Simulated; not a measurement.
# YPt3, r2SCAN: a self-consistent calculation at fixed positions

Program: an electronic-structure code (development build), plane waves with its own PAW datasets. The cell is a known structure type with other elements put in, then strained and with its atoms displaced. It was generated, and needn't be a real material.

## Input

Lengths are in Å, energies in eV and positions fractional. Keys for the starting density, mixing and convergence are left out.

```yaml
crystal:
  lattice:
    - [4.025913, 0.006659, 0.001793]
    - [0.006659, 3.993969, -0.014674]
    - [0.001793, -0.014674, 4.021965]
  atoms:
    - { symbol: "Y", position: [0.954816, 0.987414, 0.996939] }
    - { symbol: Pt, position: [0.992872, 0.500578, 0.49788] }
    - { symbol: Pt, position: [0.531026, 0.994742, 0.494517] }
    - { symbol: Pt, position: [0.538833, 0.529291, 0.038994] }
kpoints:
  mp_grid: { grid: [5, 5, 5], shift: [0.5, 0.5, 0.5] }
magnetization:
  spin_polarized: false
scf:
  occupations: { method: fermi_dirac }
  lower_state_search: "off"
hamiltonian:
  pseudopotentials: { kind: paw }
  xc: r2scan
basis:
  ecutwfc: 500
```

## Result

- Free energy: -41472.9779 eV per cell, -10368.2445 eV per atom (its zero depends on the PAW datasets)
- Energy extrapolated to zero smearing: -41472.9326 eV per cell
- Valence electrons: 65
- k-points at the start of the run: 63
- Spin: not polarised

Electrons near each atom are the smooth valence density's integral over a sphere (radii in Å: Y 1.40, Pt 1.40). The spheres may overlap, only waves up to 11 Å⁻¹ are summed, and the values aren't ionic charges.

| Atom | Electrons |
|---|---|
| Y 1 | 9.42 |
| Pt 2 | 17.21 |
| Pt 3 | 17.25 |
| Pt 4 | 17.29 |

Long-wave Fourier components of the smooth valence density, as its integral over the cell times exp(-iG·r), in electrons:

| h k l | d, Å | Re | Im |
|---|---|---|---|
| 1 0 0 | 4.026 | -6.07 | 8.49 |
| 0 0 1 | 4.022 | -6.83 | -3.77 |
| 0 1 0 | 3.994 | -6.23 | 3.52 |
| 1 0 1 | 2.847 | -4.52 | 4.12 |
| 0 1 -1 | 2.844 | -5.40 | -0.46 |
| 1 0 -1 | 2.844 | -5.84 | -1.35 |
| 1 1 0 | 2.840 | -6.51 | -1.26 |
| 1 -1 0 | 2.831 | -5.20 | 2.24 |
| 0 1 1 | 2.824 | -4.44 | 4.17 |
| 1 1 -1 | 2.325 | 27.4 | -1.62 |
| 1 -1 1 | 2.321 | 27.3 | -2.67 |
| 1 1 1 | 2.315 | 25.7 | -4.26 |
| 1 -1 -1 | 2.308 | 27.2 | 0.33 |
| 2 0 0 | 2.013 | 20.5 | -3.39 |

This state isn't known to be the ground state.
